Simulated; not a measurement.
# Yb2Cr2As2O2, PBE +U: a self-consistent calculation at fixed positions

Program: an electronic-structure code (development build), plane waves with its own PAW datasets. The cell is a known structure type with other elements put in, at an estimated volume. It was generated, and needn't be a real material.

## Input

Lengths are in Å, energies in eV and positions fractional. Keys for the starting density, mixing and convergence are left out.

```yaml
crystal:
  lattice:
    - [3.826204, 0.0, 0.0]
    - [0.0, 3.826204, 0.0]
    - [0.0, 0.0, 8.508219]
  atoms:
    - { symbol: Yb, position: [0.25, 0.25, 0.1365] }
    - { symbol: Yb, position: [0.75, 0.75, 0.8635] }
    - { symbol: Cr, position: [0.75, 0.25, 0.5] }
    - { symbol: Cr, position: [0.25, 0.75, 0.5] }
    - { symbol: As, position: [0.25, 0.25, 0.6625] }
    - { symbol: As, position: [0.75, 0.75, 0.3375] }
    - { symbol: O, position: [0.75, 0.25, 0.0] }
    - { symbol: O, position: [0.25, 0.75, 0.0] }
kpoints:
  mp_grid: { grid: [5, 5, 2], shift: [0.5, 0.5, 0.0] }
magnetization:
  spin_polarized: true
scf:
  occupations: { method: methfessel_paxton, width: 0.0483 }
hamiltonian:
  pseudopotentials: { kind: paw }
  xc: pbe
  hubbard:
    projectors: all-electron-ortho-atomic
    sites:
      - { species: Cr, l: d, u_eff: 6.78 }
      - { species: Yb, l: f, u_eff: 2.43 }
      - { species: O, l: p, u_eff: 0.0 }
    v: [{ species: [Cr, O], l: [d, p], v: 1.44, r_cut: 5.105 }]
basis:
  ecutwfc: 420
```

## Result

- Free energy: -45190.1602 eV per cell, -5648.7700 eV per atom (its zero depends on the PAW datasets)
- Energy extrapolated to zero smearing: -45190.1598 eV per cell
- Valence electrons: 118
- k-points at the start of the run: 26 (the crystal's symmetry wasn't imposed)
- Spin: collinear
- Total spin moment of the cell: about 6.0 μB

Electrons near each atom are the smooth valence density's integral over a sphere (radii in Å: Yb 1.40, Cr 1.40, As 1.40, O 0.95). The spheres may overlap, only waves up to 11 Å⁻¹ are summed, and the values aren't ionic charges. The spin moments are the program's own, from other spheres that don't overlap.

| Atom | Electrons | Spin moment, μB |
|---|---|---|
| Yb 1 | 22.17 | -0.63 |
| Yb 2 | 22.17 | -0.63 |
| Cr 3 | 13.80 | 3.55 |
| Cr 4 | 13.80 | 3.55 |
| As 5 | 14.57 | -0.29 |
| As 6 | 14.57 | -0.29 |
| O 7 | 5.72 | -0.09 |
| O 8 | 5.72 | -0.09 |

Long-wave Fourier components of the smooth valence density, as its integral over the cell times exp(-iG·r), in electrons:

| h k l | d, Å | Re | Im |
|---|---|---|---|
| 0 0 1 | 8.508 | 0.11 | 0.00 |
| 0 0 2 | 4.254 | 16.7 | 0.00 |
| 0 1 1 | 3.490 | -7.98 | 0.00 |
| 0 1 -1 | 3.490 | 7.98 | 0.00 |
| 1 0 1 | 3.490 | -7.98 | 0.00 |
| 1 0 -1 | 3.490 | 7.98 | 0.00 |
| 0 1 2 | 2.845 | -48.8 | 0.00 |
| 0 1 -2 | 2.845 | 48.8 | 0.00 |
| 1 0 2 | 2.845 | -48.8 | 0.00 |
| 1 0 -2 | 2.845 | 48.8 | 0.00 |
| 0 0 3 | 2.836 | -16.8 | 0.00 |
| 1 1 0 | 2.705 | -23.3 | 0.00 |
| 1 -1 0 | 2.705 | 23.3 | 0.00 |
| 1 1 1 | 2.578 | -18.8 | 0.00 |

This state isn't known to be the ground state.
